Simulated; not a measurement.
# CH3Cl, a composed functional: a self-consistent calculation at fixed positions

Program: an electronic-structure code (development build), plane waves with its own PAW datasets. The system is an isolated atom, molecule or cluster in a periodic box.

## Input

Lengths are in Å, energies in eV and positions fractional. Keys for the starting density, mixing and convergence are left out.

```yaml
crystal:
  lattice:
    - [11.928026, 0.0, 0.0]
    - [0.0, 11.830428, 0.0]
    - [0.0, 0.0, 12.450575]
  atoms:
    - { symbol: C, position: [0.502008202, 0.508551708, 0.469835247] }
    - { symbol: H, position: [0.569070929, 0.565515872, 0.471818467] }
    - { symbol: Cl, position: [0.430929071, 0.485616887, 0.587156955] }
    - { symbol: H, position: [0.530587348, 0.434484128, 0.436419313] }
    - { symbol: H, position: [0.436827381, 0.542918215, 0.412843045] }
kpoints:
  mp_grid: { grid: [1, 1, 1], shift: [0, 0, 0] }
magnetization:
  spin_polarized: false
scf:
  occupations: { method: fermi_dirac, width: 0.0126 }
hamiltonian:
  pseudopotentials: { kind: paw }
  xc:
    exchange: pbe
    correlation: pbe
    exx: { coeff: 0.289, omega: 0.192 }
basis:
  ecutwfc: 420
```

## Result

- Free energy: -1379.9796 eV per cell, -275.9959 eV per atom (its zero depends on the PAW datasets)
- Valence electrons: 14
- k-points at the start of the run: 1
- Spin: not polarised

Electrons near each atom are the smooth valence density's integral over a sphere (radii in Å: C 1.06, H 0.66, Cl 1.28). The spheres may overlap, only waves up to 11 Å⁻¹ are summed, and the values aren't ionic charges.

| Atom | Electrons |
|---|---|
| C 1 | 4.66 |
| H 2 | 0.94 |
| Cl 3 | 6.44 |
| H 4 | 0.96 |
| H 5 | 0.84 |

Long-wave Fourier components of the smooth valence density, as its integral over the cell times exp(-iG·r), in electrons:

| h k l | d, Å | Re | Im |
|---|---|---|---|
| 0 0 1 | 12.451 | -12.2 | 1.85 |
| 1 0 0 | 11.928 | -12.7 | -2.62 |
| 0 1 0 | 11.830 | -13.2 | -0.16 |
| 1 0 1 | 8.613 | 12.4 | 0.61 |
| 1 0 -1 | 8.613 | 9.69 | 3.57 |
| 0 1 1 | 8.576 | 11.9 | -1.68 |
| 0 1 -1 | 8.576 | 11.1 | 1.85 |
| 1 1 0 | 8.400 | 11.7 | 2.64 |
| 1 -1 0 | 8.400 | 12.2 | 2.37 |
| 1 1 1 | 6.963 | -11.9 | -0.81 |
| 1 1 -1 | 6.963 | -8.61 | -3.33 |
| 1 -1 1 | 6.963 | -11.6 | -0.36 |
| 1 -1 -1 | 6.963 | -9.71 | -3.51 |
| 0 0 2 | 6.225 | 7.83 | -2.41 |

This state isn't known to be the ground state.
